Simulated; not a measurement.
# Gd2Mn2Si2, r2SCAN: a self-consistent calculation at fixed positions

Program: an electronic-structure code (development build), plane waves with its own PAW datasets. The cell is a slab in vacuum. It was generated, and needn't be a real material.

## Input

Lengths are in Å, energies in eV and positions fractional. Keys for the starting density, mixing and convergence are left out.

```yaml
crystal:
  lattice:
    - [4.041514, 0.0, 0.0]
    - [0.20976, -7.091922, 0.0]
    - [0.0, 0.0, 19.54196169]
  atoms:
    - { symbol: Gd, position: [0.206998, 0.680588, 0.53959573] }
    - { symbol: Gd, position: [0.747386, 0.29939, 0.43691732] }
    - { symbol: Mn, position: [0.705978, 0.977546, 0.55658518] }
    - { symbol: Mn, position: [0.289072, 0.978268, 0.4561584] }
    - { symbol: Si, position: [0.261157, 0.224277, 0.56503855] }
    - { symbol: Si, position: [0.762722, 0.757045, 0.43496145] }
kpoints:
  mp_grid: { grid: [5, 3, 1], shift: [0.5, 0.0, 0.0] }
magnetization:
  spin_polarized: false
scf:
  occupations: { method: fermi_dirac, width: 0.0118 }
hamiltonian:
  pseudopotentials: { kind: paw }
  xc: r2scan
efield:
  axis: 3
  dipole_correction: true
basis:
  ecutwfc: 500
```

## Result

- Free energy: -27756.1734 eV per cell, -4626.0289 eV per atom (its zero depends on the PAW datasets)
- Energy extrapolated to zero smearing: -27756.1711 eV per cell
- Valence electrons: 74
- k-points at the start of the run: 8
- Spin: not polarised

Electrons near each atom are the smooth valence density's integral over a sphere (radii in Å: Gd 1.40, Mn 1.40, Si 1.40). The spheres may overlap, only waves up to 11 Å⁻¹ are summed, and the values aren't ionic charges.

| Atom | Electrons |
|---|---|
| Gd 1 | 15.92 |
| Gd 2 | 15.78 |
| Mn 3 | 14.24 |
| Mn 4 | 14.38 |
| Si 5 | 3.01 |
| Si 6 | 3.16 |

Long-wave Fourier components of the smooth valence density, as its integral over the cell times exp(-iG·r), in electrons:

| h k l | d, Å | Re | Im |
|---|---|---|---|
| 0 0 1 | 19.542 | -68.8 | -1.32 |
| 0 0 2 | 9.771 | 54.8 | 2.10 |
| 0 1 0 | 7.092 | 16.9 | 3.28 |
| 0 1 1 | 6.667 | -22.6 | -2.38 |
| 0 1 -1 | 6.667 | -9.10 | -5.09 |
| 0 0 3 | 6.514 | -35.6 | -2.03 |
| 0 1 2 | 5.739 | 25.5 | 2.80 |
| 0 1 -2 | 5.739 | 0.41 | 7.09 |
| 0 0 4 | 4.886 | 15.4 | 1.14 |
| 0 1 3 | 4.797 | -25.6 | -4.42 |
| 0 1 -3 | 4.797 | 7.79 | -8.42 |
| 1 0 0 | 4.040 | -3.09 | 0.29 |
| 0 1 4 | 4.023 | 22.8 | 6.76 |
| 0 1 -4 | 4.023 | -14.2 | 8.39 |

This state isn't known to be the ground state.
